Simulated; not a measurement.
# In4Na3, a composed functional: a self-consistent calculation at fixed positions

Program: an electronic-structure code (development build), plane waves with its own PAW datasets. The cell is a crystal's, with a point defect. It was generated, and needn't be a real material.

## Input

Lengths are in Å, energies in eV and positions fractional. Keys for the starting density, mixing and convergence are left out.

```yaml
crystal:
  lattice:
    - [-3.7458, -0.006361, 3.748963]
    - [3.747881, 0.003143, 3.751044]
    - [0.009504, 7.4966, -0.003219]
  atoms:
    - { symbol: In, position: [0.060451, 0.980641, 0.987822] }
    - { symbol: In, position: [0.517195, 0.478045, 0.512552] }
    - { symbol: In, position: [0.029426, 0.512658, 0.284225] }
    - { symbol: In, position: [0.449835, 0.995825, 0.770074] }
    - { symbol: Na, position: [0.973757, 0.936168, 0.511419] }
    - { symbol: Na, position: [0.486464, 0.492608, 0.000245] }
    - { symbol: Na, position: [0.994781, 0.503747, 0.756846] }
kpoints:
  mp_grid: { grid: [4, 4, 3], shift: [0.5, 0.5, 0.5] }
magnetization:
  spin_polarized: false
scf:
  occupations: { method: fermi_dirac, width: 0.0204 }
  lower_state_search: "off"
hamiltonian:
  pseudopotentials: { kind: paw }
  xc: { exchange: { b88: 0.25, rpw86: 0.75 }, correlation: pbe }
basis:
  ecutwfc: 420
```

## Result

- Free energy: -27036.5427 eV per cell, -3862.3632 eV per atom (its zero depends on the PAW datasets)
- Energy extrapolated to zero smearing: -27036.5397 eV per cell
- Valence electrons: 79
- k-points at the start of the run: 24
- Spin: not polarised

Electrons near each atom are the smooth valence density's integral over a sphere (radii in Å: In 1.40, Na 1.40). The spheres may overlap, only waves up to 11 Å⁻¹ are summed, and the values aren't ionic charges.

| Atom | Electrons |
|---|---|
| In 1 | 11.45 |
| In 2 | 11.38 |
| In 3 | 11.39 |
| In 4 | 11.49 |
| Na 5 | 8.28 |
| Na 6 | 8.25 |
| Na 7 | 8.30 |

Long-wave Fourier components of the smooth valence density, as its integral over the cell times exp(-iG·r), in electrons:

| h k l | d, Å | Re | Im |
|---|---|---|---|
| 0 0 1 | 7.497 | -0.64 | 10.9 |
| 0 1 0 | 5.303 | -8.39 | 3.87 |
| 1 0 0 | 5.300 | 7.41 | -7.18 |
| 1 0 -1 | 4.332 | -0.11 | 4.12 |
| 0 1 1 | 4.332 | 8.04 | 11.2 |
| 0 1 -1 | 4.327 | 7.78 | -13.0 |
| 1 0 1 | 4.323 | 2.08 | -17.1 |
| 1 1 0 | 3.750 | 6.46 | 2.08 |
| 0 0 2 | 3.748 | 7.97 | 5.46 |
| 1 -1 0 | 3.747 | 5.99 | -9.89 |
| 1 1 -1 | 3.355 | -3.59 | -0.79 |
| 1 -1 -1 | 3.355 | -4.25 | 4.51 |
| 1 1 1 | 3.353 | 6.00 | -11.0 |
| 1 -1 1 | 3.348 | 4.06 | -5.55 |

This state isn't known to be the ground state.
